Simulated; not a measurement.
# P4, BLYP: a self-consistent calculation at fixed positions

Program: an electronic-structure code (development build), plane waves with its own PAW datasets. The cell matches entry 1010325 of the Crystallography Open Database, at 1.020 times its volume per atom.

## Input

Lengths are in Å, energies in eV and positions fractional. Keys for the starting density, mixing and convergence are left out.

```yaml
crystal:
  lattice:
    - [-3.331498, 0.0, 0.0]
    - [0.0, -4.408447, 0.0]
    - [1.665749, 0.0, 5.284097]
  atoms:
    - { symbol: P, position: [0.098, 0.91, 0.196] }
    - { symbol: P, position: [0.598, 0.59, 0.196] }
    - { symbol: P, position: [0.902, 0.09, 0.804] }
    - { symbol: P, position: [0.402, 0.41, 0.804] }
kpoints:
  mp_grid: { grid: [6, 4, 4], shift: [0.5, 0.0, 0.5] }
magnetization:
  spin_polarized: false
scf:
  occupations: { method: fermi_dirac, width: 0.0462 }
  lower_state_search: "off"
hamiltonian:
  pseudopotentials: { kind: paw }
  xc: blyp
basis:
  ecutwfc: 420
```

## Result

- Free energy: -3038.4657 eV per cell, -759.6164 eV per atom (its zero depends on the PAW datasets)
- Energy extrapolated to zero smearing: -3038.4657 eV per cell
- Valence electrons: 20
- k-points at the start of the run: 36
- Spin: not polarised

Electrons near each atom are the smooth valence density's integral over a sphere (radii in Å: P 1.39). The spheres may overlap, only waves up to 11 Å⁻¹ are summed, and the values aren't ionic charges.

| Atom | Electrons |
|---|---|
| P 1 | 4.85 |
| P 2 | 4.85 |
| P 3 | 4.85 |
| P 4 | 4.85 |

Long-wave Fourier components of the smooth valence density, as its integral over the cell times exp(-iG·r), in electrons:

| h k l | d, Å | Re | Im |
|---|---|---|---|
| 0 0 1 | 5.284 | 4.61 | 0.00 |
| 0 1 1 | 3.385 | 4.38 | 0.00 |
| 0 1 -1 | 3.385 | -4.38 | 0.00 |
| 0 0 2 | 2.642 | -3.93 | 0.00 |
| 1 1 0 | 2.578 | 3.46 | 0.00 |
| 1 1 -1 | 2.578 | 3.46 | 0.00 |
| 1 -1 0 | 2.578 | 3.46 | 0.00 |
| 1 -1 -1 | 2.578 | 3.46 | 0.00 |
| 0 1 2 | 2.266 | 1.24 | 0.00 |
| 0 1 -2 | 2.266 | -1.24 | 0.00 |
| 0 2 0 | 2.204 | 1.10 | 0.00 |
| 1 1 1 | 2.122 | -0.55 | 0.00 |
| 1 -1 1 | 2.122 | -0.55 | 0.00 |
| 1 1 -2 | 2.122 | -0.55 | 0.00 |

This state isn't known to be the ground state.
